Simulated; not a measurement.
# Ge2Zn2BrP3, PBEsol with spin-orbit coupling: a self-consistent calculation at fixed positions

Program: an electronic-structure code (development build), plane waves with its own PAW datasets. The cell is a crystal's, with a point defect. It was generated, and needn't be a real material.

## Input

Lengths are in Å, energies in eV and positions fractional. Keys for the starting density, mixing and convergence are left out.

```yaml
crystal:
  lattice:
    - [-7.9e-05, 5.416708, 0.008763]
    - [5.411101, -7.9e-05, -0.002435]
    - [2.70791, 2.69968, -5.349748]
  atoms:
    - { symbol: Ge, position: [0.476978, 0.445135, 0.041805] }
    - { symbol: Ge, position: [0.241141, 0.813095, 0.478437] }
    - { symbol: Zn, position: [0.022077, 0.011858, 0.021314] }
    - { symbol: Zn, position: [0.772476, 0.252721, 0.46119] }
    - { symbol: Br, position: [0.418708, 0.398141, 0.686614] }
    - { symbol: P, position: [0.559659, 0.155228, 0.241038] }
    - { symbol: P, position: [0.810485, 0.833064, 0.782152] }
    - { symbol: P, position: [0.109627, 0.615772, 0.236517] }
kpoints:
  mp_grid: { grid: [4, 4, 4], shift: [0.0, 0.0, 0.5] }
magnetization:
  noncollinear: true
  spin_orbit: true
scf:
  occupations: { method: fermi_dirac, width: 0.0108 }
hamiltonian:
  pseudopotentials: { kind: paw_fr }
  xc: pbesol
basis:
  ecutwfc: 420
```

## Result

- Free energy: -20021.0282 eV per cell, -2502.6285 eV per atom (its zero depends on the PAW datasets)
- Energy extrapolated to zero smearing: -20021.0274 eV per cell
- Valence electrons: 74
- k-points at the start of the run: 32
- Spin: spinor wavefunctions, with every site's spin moment under 0.01 μB

Electrons near each atom are the smooth valence density's integral over a sphere (radii in Å: Ge 1.40, Zn 1.40, Br 1.40, P 1.39). The spheres may overlap, only waves up to 11 Å⁻¹ are summed, and the values aren't ionic charges.

| Atom | Electrons |
|---|---|
| Ge 1 | 13.90 |
| Ge 2 | 13.25 |
| Zn 3 | 11.30 |
| Zn 4 | 11.71 |
| Br 5 | 6.31 |
| P 6 | 5.77 |
| P 7 | 4.54 |
| P 8 | 4.76 |

Long-wave Fourier components of the smooth valence density, as its integral over the cell times exp(-iG·r), in electrons:

| h k l | d, Å | Re | Im |
|---|---|---|---|
| 0 0 1 | 5.353 | -0.85 | -7.68 |
| 1 0 0 | 4.840 | -3.00 | -4.89 |
| 0 1 1 | 4.831 | -6.15 | -4.01 |
| 0 1 0 | 4.827 | 0.63 | -4.59 |
| 1 0 1 | 4.827 | -2.99 | -0.61 |
| 1 -1 0 | 3.828 | 2.58 | -8.13 |
| 1 1 1 | 3.828 | -1.76 | 0.90 |
| 1 -1 -1 | 3.118 | 35.9 | -6.89 |
| 1 1 0 | 3.116 | 34.1 | 6.41 |
| 1 1 2 | 3.111 | 38.2 | -10.4 |
| 1 -1 1 | 3.110 | 31.7 | 8.53 |
| 1 0 -1 | 2.984 | -0.95 | 0.03 |
| 0 1 2 | 2.980 | 2.73 | 3.13 |
| 0 1 -1 | 2.978 | -0.85 | -3.29 |

This state isn't known to be the ground state.
